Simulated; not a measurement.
# TmInNi4, PBE +U: a self-consistent calculation at fixed positions

Program: an electronic-structure code (development build), plane waves with its own PAW datasets. The cell is strained, with displaced atoms. It was generated, and needn't be a real material.

## Input

Lengths are in Å, energies in eV and positions fractional. Keys for the starting density, mixing and convergence are left out.

```yaml
crystal:
  lattice:
    - [-0.044398, 3.500824, 3.582391]
    - [3.528704, -0.034329, 3.572322]
    - [3.50714, 3.469191, -0.012765]
  atoms:
    - { symbol: Tm, position: [0.742395, 0.769657, 0.799328], spin: 2.0 }
    - { symbol: In, position: [0.020858, 0.022797, 0.996571] }
    - { symbol: Ni, position: [0.400618, 0.400412, 0.358039], spin: -2.0 }
    - { symbol: Ni, position: [0.876248, 0.373006, 0.356119], spin: 2.0 }
    - { symbol: Ni, position: [0.386864, 0.321575, 0.865668], spin: -2.0 }
    - { symbol: Ni, position: [0.391248, 0.864441, 0.360194], spin: 2.0 }
kpoints:
  mp_grid: { grid: [5, 5, 5], shift: [0.5, 0.0, 0.5] }
magnetization:
  spin_polarized: true
scf:
  occupations: { method: fermi_dirac, width: 0.0312 }
hamiltonian:
  pseudopotentials: { kind: paw }
  xc: pbe
  hubbard:
    projectors: all-electron-ortho-atomic
    sites:
      - { species: Ni, l: d, u_eff: 6.05 }
      - { species: Tm, l: f, u_eff: 4.81 }
basis:
  ecutwfc: 420
```

## Result

- Free energy: -41858.4073 eV per cell, -6976.4012 eV per atom (its zero depends on the PAW datasets)
- Energy extrapolated to zero smearing: -41858.3982 eV per cell
- Valence electrons: 108
- k-points at the start of the run: 63
- Spin: collinear
- Total spin moment of the cell: about 2.3 μB

Electrons near each atom are the smooth valence density's integral over a sphere (radii in Å: Tm 1.40, In 1.40, Ni 1.38). The spheres may overlap, only waves up to 11 Å⁻¹ are summed, and the values aren't ionic charges. The spin moments are the program's own, from other spheres that don't overlap.

| Atom | Electrons | Spin moment, μB |
|---|---|---|
| Tm 1 | 21.15 | 1.42 |
| In 2 | 11.63 | -0.01 |
| Ni 3 | 17.77 | -0.91 |
| Ni 4 | 17.78 | 0.90 |
| Ni 5 | 18.04 | 0.00 |
| Ni 6 | 17.78 | 0.92 |

Long-wave Fourier components of the smooth valence density, as its integral over the cell times exp(-iG·r), in electrons:

| h k l | d, Å | Re | Im |
|---|---|---|---|
| 1 0 0 | 4.123 | -16.7 | -0.93 |
| 0 1 0 | 4.107 | -8.15 | -5.54 |
| 0 0 1 | 4.073 | -3.57 | -6.60 |
| 1 1 1 | 4.054 | -26.8 | -5.63 |
| 1 1 0 | 3.584 | -8.52 | -2.17 |
| 0 1 1 | 3.540 | -0.14 | 7.30 |
| 1 0 1 | 3.502 | -5.68 | 3.45 |
| 1 0 -1 | 2.526 | 18.8 | 1.51 |
| 1 -1 0 | 2.513 | 19.4 | -0.21 |
| 1 2 1 | 2.510 | 16.3 | 3.04 |
| 0 1 -1 | 2.506 | 19.7 | -6.05 |
| 2 1 1 | 2.503 | 19.7 | -1.39 |
| 1 1 2 | 2.466 | 17.0 | -8.73 |
| 2 1 0 | 2.161 | 18.2 | -30.5 |

A later search on this cell and these settings reached a lower state, so the state above isn't the ground state. An open f shell has many self-consistent states, and a run often ends in a higher one.
